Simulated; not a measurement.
# Th8Mg16, r2SCAN: a self-consistent calculation at fixed positions

Program: an electronic-structure code (development build), plane waves with its own PAW datasets. The cell is disordered. It was generated, and needn't be a real material.

## Input

Lengths are in Å, energies in eV and positions fractional. Keys for the starting density, mixing and convergence are left out.

```yaml
crystal:
  lattice:
    - [9.738506, -0.547657, 0.209105]
    - [0.838414, 7.355316, 0.162002]
    - [-1.476359, 0.928474, 8.745511]
  atoms:
    - { symbol: Th, position: [0.558335, 0.760106, 0.969681] }
    - { symbol: Th, position: [0.640528, 0.400641, 0.725196] }
    - { symbol: Th, position: [0.313305, 0.306912, 0.47727] }
    - { symbol: Th, position: [0.158113, 0.656678, 0.059715] }
    - { symbol: Th, position: [0.047532, 0.115826, 0.737158] }
    - { symbol: Th, position: [0.925568, 0.32791, 0.010511] }
    - { symbol: Th, position: [0.898302, 0.703963, 0.74588] }
    - { symbol: Th, position: [0.889915, 0.154359, 0.370166] }
    - { symbol: Mg, position: [0.259953, 0.259702, 0.098092] }
    - { symbol: Mg, position: [0.882219, 0.545237, 0.443019] }
    - { symbol: Mg, position: [0.614327, 0.014277, 0.275866] }
    - { symbol: Mg, position: [0.766871, 0.023911, 0.874588] }
    - { symbol: Mg, position: [0.098295, 0.003186, 0.189061] }
    - { symbol: Mg, position: [0.600466, 0.320569, 0.393182] }
    - { symbol: Mg, position: [0.288856, 0.790792, 0.759502] }
    - { symbol: Mg, position: [0.504335, 0.35184, 0.015712] }
    - { symbol: Mg, position: [0.176165, 0.950212, 0.485948] }
    - { symbol: Mg, position: [0.356351, 0.104935, 0.870554] }
    - { symbol: Mg, position: [0.623458, 0.920707, 0.594998] }
    - { symbol: Mg, position: [0.426646, 0.683561, 0.527822] }
    - { symbol: Mg, position: [0.134359, 0.604784, 0.571664] }
    - { symbol: Mg, position: [0.850115, 0.668808, 0.146539] }
    - { symbol: Mg, position: [0.366543, 0.913976, 0.189109] }
    - { symbol: Mg, position: [0.624147, 0.662029, 0.31425] }
kpoints:
  mp_grid: { grid: [2, 3, 2], shift: [0.0, 0.0, 0.5] }
magnetization:
  spin_polarized: false
scf:
  occupations: { method: cold, width: 0.0505 }
  lower_state_search: "off"
hamiltonian:
  pseudopotentials: { kind: paw }
  xc: r2scan
basis:
  ecutwfc: 500
```

## Result

- Free energy: -136762.2306 eV per cell, -5698.4263 eV per atom (its zero depends on the PAW datasets)
- Energy extrapolated to zero smearing: -136762.2306 eV per cell
- Valence electrons: 256
- k-points at the start of the run: 6
- Spin: not polarised

Electrons near each atom are the smooth valence density's integral over a sphere (radii in Å: Th 1.40, Mg 1.40). The spheres may overlap, only waves up to 11 Å⁻¹ are summed, and the values aren't ionic charges.

| Atom | Electrons |
|---|---|
| Th 1 | 8.58 |
| Th 2 | 8.55 |
| Th 3 | 8.48 |
| Th 4 | 8.54 |
| Th 5 | 8.56 |
| Th 6 | 8.66 |
| Th 7 | 8.61 |
| Th 8 | 8.58 |
| Mg 9 | 9.16 |
| Mg 10 | 9.09 |
| Mg 11 | 9.14 |
| Mg 12 | 9.12 |
| Mg 13 | 9.23 |
| Mg 14 | 9.17 |
| Mg 15 | 9.19 |
| Mg 16 | 8.98 |
| Mg 17 | 9.21 |
| Mg 18 | 9.08 |
| Mg 19 | 8.94 |
| Mg 20 | 9.06 |
| Mg 21 | 9.13 |
| Mg 22 | 9.05 |
| Mg 23 | 9.14 |
| Mg 24 | 9.14 |

Long-wave Fourier components of the smooth valence density, as its integral over the cell times exp(-iG·r), in electrons:

| h k l | d, Å | Re | Im |
|---|---|---|---|
| 1 0 0 | 9.618 | -8.34 | -1.50 |
| 0 0 1 | 8.757 | -2.81 | -6.04 |
| 0 1 0 | 7.342 | 12.1 | 9.87 |
| 1 0 -1 | 7.051 | -2.43 | -7.20 |
| 1 1 0 | 6.059 | -1.95 | -15.2 |
| 1 0 1 | 6.021 | 4.90 | 0.63 |
| 0 1 1 | 5.979 | 0.94 | -9.20 |
| 1 -1 0 | 5.636 | -2.00 | -13.5 |
| 0 1 -1 | 5.329 | 14.1 | -9.07 |
| 1 -1 -1 | 5.187 | 11.1 | 3.68 |
| 1 1 -1 | 4.990 | -2.85 | -8.81 |
| 1 1 1 | 4.975 | -21.4 | 10.3 |
| 2 0 0 | 4.809 | -4.60 | -7.92 |
| 2 0 -1 | 4.527 | 7.81 | 21.1 |

This state isn't known to be the ground state.
